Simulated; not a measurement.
# RuHf, PBEsol: a self-consistent calculation at fixed positions

Program: an electronic-structure code (development build), plane waves with its own PAW datasets. The cell is a known structure type with other elements put in, at an estimated volume. It was generated, and needn't be a real material.

## Input

Lengths are in Å, energies in eV and positions fractional. Keys for the starting density, mixing and convergence are left out.

```yaml
crystal:
  lattice:
    - [3.115742, 0.0, 0.0]
    - [0.0, 3.115742, 0.0]
    - [0.0, 0.0, 3.115742]
  atoms:
    - { symbol: Ru, position: [0.0, 0.0, 0.0] }
    - { symbol: Hf, position: [0.5, 0.5, 0.5] }
kpoints:
  mp_grid: { grid: [6, 6, 6], shift: [0.5, 0.5, 0.5] }
magnetization:
  spin_polarized: false
scf:
  occupations: { method: fermi_dirac }
  lower_state_search: "off"
hamiltonian:
  pseudopotentials: { kind: paw }
  xc: pbesol
basis:
  ecutwfc: 420
```

## Result

- Free energy: -21415.8884 eV per cell, -10707.9442 eV per atom (its zero depends on the PAW datasets)
- Energy extrapolated to zero smearing: -21415.8743 eV per cell
- Valence electrons: 42
- k-points at the start of the run: 10
- Spin: not polarised

Electrons near each atom are the smooth valence density's integral over a sphere (radii in Å: Ru 1.40, Hf 1.40). The spheres may overlap, only waves up to 11 Å⁻¹ are summed, and the values aren't ionic charges.

| Atom | Electrons |
|---|---|
| Ru 1 | 15.56 |
| Hf 2 | 24.50 |

Long-wave Fourier components of the smooth valence density, as its integral over the cell times exp(-iG·r), in electrons:

| h k l | d, Å | Re | Im |
|---|---|---|---|
| 0 0 1 | 3.116 | -7.85 | 0.00 |
| 0 1 0 | 3.116 | -7.85 | 0.00 |
| 1 0 0 | 3.116 | -7.85 | 0.00 |
| 0 1 1 | 2.203 | 20.2 | 0.00 |
| 0 1 -1 | 2.203 | 20.2 | 0.00 |
| 1 0 1 | 2.203 | 20.2 | 0.00 |
| 1 0 -1 | 2.203 | 20.2 | 0.00 |
| 1 1 0 | 2.203 | 20.2 | 0.00 |
| 1 -1 0 | 2.203 | 20.2 | 0.00 |
| 1 1 1 | 1.799 | -5.90 | 0.00 |
| 1 1 -1 | 1.799 | -5.90 | 0.00 |
| 1 -1 1 | 1.799 | -5.90 | 0.00 |
| 1 -1 -1 | 1.799 | -5.90 | 0.00 |
| 0 0 2 | 1.558 | 11.7 | 0.00 |

This state isn't known to be the ground state.
